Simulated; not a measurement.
# MnBi2F4, HSE06: a self-consistent calculation at fixed positions

Program: an electronic-structure code (development build), plane waves with its own PAW datasets. The cell is a known structure type with other elements put in, at an estimated volume. It was generated, and needn't be a real material.

## Input

Lengths are in Å, energies in eV and positions fractional. Keys for the starting density, mixing and convergence are left out.

```yaml
crystal:
  lattice:
    - [1.802959, 3.122813, 0.0]
    - [-1.802959, 3.122813, 0.0]
    - [0.0, -2.081875, 11.346672]
  atoms:
    - { symbol: Mn, position: [0.0, 0.0, 0.0] }
    - { symbol: Bi, position: [0.4249, 0.4249, 0.2747] }
    - { symbol: Bi, position: [0.5751, 0.5751, 0.7253] }
    - { symbol: F, position: [0.1333, 0.1333, 0.3999] }
    - { symbol: F, position: [0.8667, 0.8667, 0.6001] }
    - { symbol: F, position: [0.2944, 0.2944, 0.8832] }
    - { symbol: F, position: [0.7056, 0.7056, 0.1168] }
kpoints:
  mp_grid: { grid: [4, 4, 1], shift: [0, 0, 0] }
magnetization:
  spin_polarized: false
scf:
  occupations: { method: fermi_dirac }
hamiltonian:
  pseudopotentials: { kind: paw }
  xc: hse06
basis:
  ecutwfc: 420
```

## Result

The hybrid ran on the mesh above. Its free energy and density were then corrected to a 6×6×2 mesh, by adding the change that a PBE run showed between the two meshes.

- Free energy: -31924.3481 eV per cell, -4560.6212 eV per atom (its zero depends on the PAW datasets)
- Valence electrons: 73
- k-points at the start of the run: 7
- Spin: not polarised

Electrons near each atom are the smooth valence density's integral over a sphere (radii in Å: Mn 1.40, Bi 1.40, F 0.96). The spheres may overlap, only waves up to 11 Å⁻¹ are summed, and the values aren't ionic charges.

| Atom | Electrons |
|---|---|
| Mn 1 | 13.78 |
| Bi 2 | 12.47 |
| Bi 3 | 12.47 |
| F 4 | 6.67 |
| F 5 | 6.67 |
| F 6 | 6.68 |
| F 7 | 6.68 |

Long-wave Fourier components of the smooth valence density, as its integral over the cell times exp(-iG·r), in electrons:

| h k l | d, Å | Re | Im |
|---|---|---|---|
| 0 0 1 | 11.347 | 9.18 | 0.00 |
| 0 0 2 | 5.673 | -4.17 | 0.00 |
| 0 0 3 | 3.782 | 16.8 | 0.00 |
| 1 0 0 | 3.110 | 0.85 | 0.00 |
| 0 1 0 | 3.110 | 0.85 | 0.00 |
| 1 1 -1 | 3.110 | 0.84 | 0.00 |
| 0 1 -1 | 3.071 | 9.26 | 0.00 |
| 1 0 -1 | 3.071 | 9.26 | 0.00 |
| 1 1 0 | 3.071 | 9.27 | 0.00 |
| 1 0 1 | 2.932 | -0.34 | 0.00 |
| 0 1 1 | 2.932 | -0.34 | 0.00 |
| 1 1 -2 | 2.932 | -0.34 | 0.00 |
| 1 0 -2 | 2.838 | 4.73 | 0.00 |
| 0 1 -2 | 2.838 | 4.73 | 0.00 |

This state isn't known to be the ground state.
